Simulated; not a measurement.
# Ba2Cu2S8, a composed functional: a self-consistent calculation at fixed positions

Program: an electronic-structure code (development build), plane waves with its own PAW datasets. The cell is a known structure type with other elements put in, at an estimated volume. It was generated, and needn't be a real material.

## Input

Lengths are in Å, energies in eV and positions fractional. Keys for the starting density, mixing and convergence are left out.

```yaml
crystal:
  lattice:
    - [5.35016, 0.0, 0.0]
    - [-2.479262, 6.685461, 0.0]
    - [-1.091532, -2.909557, 8.464434]
  atoms:
    - { symbol: Ba, position: [0.37517, 0.64348, 0.25853] }
    - { symbol: Ba, position: [0.62483, 0.35652, 0.74147] }
    - { symbol: Cu, position: [0.2537, 0.0084, 0.0099] }
    - { symbol: Cu, position: [0.7463, 0.9916, 0.9901] }
    - { symbol: S, position: [0.0118, 0.0825, 0.8176] }
    - { symbol: S, position: [0.9882, 0.9175, 0.1824] }
    - { symbol: S, position: [0.6742, 0.2811, 0.1364] }
    - { symbol: S, position: [0.3258, 0.7189, 0.8636] }
    - { symbol: S, position: [0.0858, 0.186, 0.3682] }
    - { symbol: S, position: [0.9142, 0.814, 0.6318] }
    - { symbol: S, position: [0.7403, 0.2422, 0.3517] }
    - { symbol: S, position: [0.2597, 0.7578, 0.6483] }
kpoints:
  mp_grid: { grid: [4, 3, 2], shift: [0.0, 0.0, 0.5] }
magnetization:
  spin_polarized: false
scf:
  occupations: { method: fermi_dirac, width: 0.0671 }
  lower_state_search: "off"
hamiltonian:
  pseudopotentials: { kind: paw }
  xc: { exchange: { slater: 0.27, rpw86: 0.73 }, correlation: pbe }
basis:
  ecutwfc: 420
```

## Result

- Free energy: -32289.7945 eV per cell, -2690.8162 eV per atom (its zero depends on the PAW datasets)
- Energy extrapolated to zero smearing: -32289.7553 eV per cell
- Valence electrons: 106
- k-points at the start of the run: 12
- Spin: not polarised

Electrons near each atom are the smooth valence density's integral over a sphere (radii in Å: Ba 1.40, Cu 1.40, S 1.32). The spheres may overlap, only waves up to 11 Å⁻¹ are summed, and the values aren't ionic charges.

| Atom | Electrons |
|---|---|
| Ba 1 | 7.26 |
| Ba 2 | 7.26 |
| Cu 3 | 18.86 |
| Cu 4 | 18.86 |
| S 5 | 5.55 |
| S 6 | 5.55 |
| S 7 | 5.55 |
| S 8 | 5.55 |
| S 9 | 5.63 |
| S 10 | 5.63 |
| S 11 | 5.65 |
| S 12 | 5.65 |

Long-wave Fourier components of the smooth valence density, as its integral over the cell times exp(-iG·r), in electrons:

| h k l | d, Å | Re | Im |
|---|---|---|---|
| 0 0 1 | 8.464 | 33.4 | 0.00 |
| 0 1 0 | 6.322 | 37.3 | 0.00 |
| 0 1 -1 | 6.106 | 41.1 | 0.00 |
| 1 -1 0 | 4.915 | -1.01 | 0.00 |
| 1 0 0 | 4.877 | 2.11 | 0.00 |
| 1 0 -1 | 4.731 | -3.39 | 0.00 |
| 0 1 1 | 4.423 | 27.4 | 0.00 |
| 1 -1 1 | 4.283 | 5.49 | 0.00 |
| 0 0 2 | 4.232 | 12.7 | 0.00 |
| 1 -1 -1 | 4.219 | -4.74 | 0.00 |
| 0 1 -2 | 4.205 | 25.7 | 0.00 |
| 1 0 1 | 3.854 | -3.97 | 0.00 |
| 1 0 -2 | 3.646 | 1.05 | 0.00 |
| 1 1 -1 | 3.467 | 2.58 | 0.00 |

This state isn't known to be the ground state.
